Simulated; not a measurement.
# Sr8Cr4N12, r2SCAN: a self-consistent calculation at fixed positions

Program: an electronic-structure code (development build), plane waves with its own PAW datasets. The cell is strained, with displaced atoms. It was generated, and needn't be a real material.

## Input

Lengths are in Å, energies in eV and positions fractional. Keys for the starting density, mixing and convergence are left out.

```yaml
crystal:
  lattice:
    - [9.082868, -5.247023, 0.284577]
    - [2.635198, 5.253156, 0.001758]
    - [2.706561, 0.908972, 6.35882]
  atoms:
    - { symbol: Sr, position: [0.170056, 0.225912, 0.804872], spin: 0.0 }
    - { symbol: Sr, position: [0.670721, 0.72227, 0.805634], spin: 0.0 }
    - { symbol: Sr, position: [0.326344, 0.268889, 0.193667], spin: 0.0 }
    - { symbol: Sr, position: [0.828846, 0.774306, 0.192987], spin: 0.0 }
    - { symbol: Sr, position: [0.044219, 0.732357, 0.670695], spin: 0.0 }
    - { symbol: Sr, position: [0.544257, 0.224383, 0.666276], spin: 0.0 }
    - { symbol: Sr, position: [0.45858, 0.767461, 0.328089], spin: 0.0 }
    - { symbol: Sr, position: [0.957943, 0.280395, 0.324596], spin: 0.0 }
    - { symbol: Cr, position: [0.181301, 0.735481, 0.183328], spin: 3.0 }
    - { symbol: Cr, position: [0.680348, 0.235545, 0.184061], spin: 3.0 }
    - { symbol: Cr, position: [0.320426, 0.760486, 0.815], spin: 3.0 }
    - { symbol: Cr, position: [0.822696, 0.26492, 0.815469], spin: 3.0 }
    - { symbol: "N", position: [0.064924, 0.923641, 0.23771], spin: 0.0 }
    - { symbol: "N", position: [0.562862, 0.418418, 0.240027], spin: 0.0 }
    - { symbol: "N", position: [0.438893, 0.580244, 0.756492], spin: 0.0 }
    - { symbol: "N", position: [0.936335, 0.07045, 0.760174], spin: 0.0 }
    - { symbol: "N", position: [0.151729, 0.569135, 0.989089], spin: 0.0 }
    - { symbol: "N", position: [0.65326, 0.07072, 0.992515], spin: 0.0 }
    - { symbol: "N", position: [0.344979, 0.931807, 0.011096], spin: 0.0 }
    - { symbol: "N", position: [0.848432, 0.435234, 0.00573], spin: 0.0 }
    - { symbol: "N", position: [0.201143, 0.535258, 0.41205], spin: 0.0 }
    - { symbol: "N", position: [0.701163, 0.02855, 0.416052], spin: 0.0 }
    - { symbol: "N", position: [0.299681, 0.964292, 0.592737], spin: 0.0 }
    - { symbol: "N", position: [0.79935, 0.467371, 0.590508], spin: 0.0 }
kpoints:
  mp_grid: { grid: [2, 3, 3], shift: [0.0, 0.0, 0.5] }
magnetization:
  spin_polarized: true
scf:
  occupations: { method: fermi_dirac }
hamiltonian:
  pseudopotentials: { kind: paw }
  xc: r2scan
basis:
  ecutwfc: 500
```

## Result

- Free energy: -46614.7208 eV per cell, -1942.2800 eV per atom (its zero depends on the PAW datasets)
- Energy extrapolated to zero smearing: -46614.7167 eV per cell
- Valence electrons: 196
- k-points at the start of the run: 10
- Spin: collinear, with every site's spin moment under 0.01 μB

Electrons near each atom are the smooth valence density's integral over a sphere (radii in Å: Sr 1.40, Cr 1.40, N 1.02). The spheres may overlap, only waves up to 11 Å⁻¹ are summed, and the values aren't ionic charges.

| Atom | Electrons |
|---|---|
| Sr 1 | 8.07 |
| Sr 2 | 8.07 |
| Sr 3 | 8.06 |
| Sr 4 | 8.07 |
| Sr 5 | 8.12 |
| Sr 6 | 8.10 |
| Sr 7 | 8.10 |
| Sr 8 | 8.10 |
| Cr 9 | 15.14 |
| Cr 10 | 15.04 |
| Cr 11 | 15.16 |
| Cr 12 | 15.05 |
| N 13 | 4.88 |
| N 14 | 4.91 |
| N 15 | 4.90 |
| N 16 | 4.89 |
| N 17 | 4.88 |
| N 18 | 4.87 |
| N 19 | 4.88 |
| N 20 | 4.87 |
| N 21 | 4.86 |
| N 22 | 4.83 |
| N 23 | 4.88 |
| N 24 | 4.86 |

Long-wave Fourier components of the smooth valence density, as its integral over the cell times exp(-iG·r), in electrons:

| h k l | d, Å | Re | Im |
|---|---|---|---|
| 1 0 0 | 9.898 | 0.32 | -0.14 |
| 1 0 1 | 6.338 | 0.63 | 0.11 |
| 0 0 1 | 6.301 | 19.7 | 0.23 |
| 0 1 0 | 5.552 | -0.32 | 0.58 |
| 1 -1 0 | 5.207 | -42.2 | 0.08 |
| 0 1 1 | 5.054 | -0.52 | -0.06 |
| 2 0 0 | 4.949 | -29.2 | -0.24 |
| 1 1 1 | 4.734 | 28.8 | 0.12 |
| 2 0 1 | 4.713 | -37.0 | 0.63 |
| 1 0 -1 | 4.668 | 0.81 | -0.41 |
| 1 1 0 | 4.545 | 33.8 | -0.39 |
| 1 -1 -1 | 4.300 | -2.91 | -0.42 |
| 2 -1 0 | 4.024 | -0.01 | -0.12 |
| 1 -1 1 | 3.778 | -17.7 | 0.11 |

This state isn't known to be the ground state.
